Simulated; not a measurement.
# YSbIr, PBE: a self-consistent calculation at fixed positions

Program: an electronic-structure code (development build), plane waves with its own PAW datasets. The cell is a known structure type with other elements put in, then strained and with its atoms displaced. It was generated, and needn't be a real material.

## Input

Lengths are in Å, energies in eV and positions fractional. Keys for the starting density, mixing and convergence are left out.

```yaml
crystal:
  lattice:
    - [-0.020008, 3.228295, 3.200826]
    - [3.206007, 0.001656, 3.179163]
    - [3.20312, 3.203745, 0.004542]
  atoms:
    - { symbol: "Y", position: [0.506125, 0.509547, 0.478746] }
    - { symbol: Sb, position: [0.003907, 0.006463, 0.984491] }
    - { symbol: Ir, position: [0.255567, 0.237134, 0.244233] }
kpoints:
  mp_grid: { grid: [5, 5, 5], shift: [0.0, 0.0, 0.0] }
magnetization:
  spin_polarized: false
scf:
  occupations: { method: fermi_dirac }
  lower_state_search: "off"
hamiltonian:
  pseudopotentials: { kind: paw }
  xc: pbe
basis:
  ecutwfc: 420
```

## Result

- Free energy: -22270.8034 eV per cell, -7423.6011 eV per atom (its zero depends on the PAW datasets)
- Energy extrapolated to zero smearing: -22270.7668 eV per cell
- Valence electrons: 43
- k-points at the start of the run: 63
- Spin: not polarised

Electrons near each atom are the smooth valence density's integral over a sphere (radii in Å: Y 1.40, Sb 1.40, Ir 1.40). The spheres may overlap, only waves up to 11 Å⁻¹ are summed, and the values aren't ionic charges.

| Atom | Electrons |
|---|---|
| Y 1 | 9.15 |
| Sb 2 | 13.27 |
| Ir 3 | 16.20 |

Long-wave Fourier components of the smooth valence density, as its integral over the cell times exp(-iG·r), in electrons:

| h k l | d, Å | Re | Im |
|---|---|---|---|
| 1 0 0 | 3.727 | 3.39 | -12.0 |
| 1 1 1 | 3.696 | 2.81 | 12.0 |
| 0 1 0 | 3.694 | 4.78 | -11.9 |
| 0 0 1 | 3.689 | 4.23 | -11.8 |
| 1 0 1 | 3.215 | 4.34 | 1.21 |
| 0 1 1 | 3.215 | 4.44 | -0.30 |
| 1 1 0 | 3.188 | 4.33 | -1.65 |
| 1 -1 0 | 2.281 | 17.4 | -0.63 |
| 2 1 1 | 2.273 | 17.4 | 0.37 |
| 1 0 -1 | 2.269 | 17.2 | -1.93 |
| 1 1 2 | 2.265 | 17.2 | 2.30 |
| 1 2 1 | 2.257 | 17.1 | 0.99 |
| 0 1 -1 | 2.254 | 17.0 | -1.29 |
| 2 0 1 | 1.946 | 3.16 | 5.42 |

This state isn't known to be the ground state.
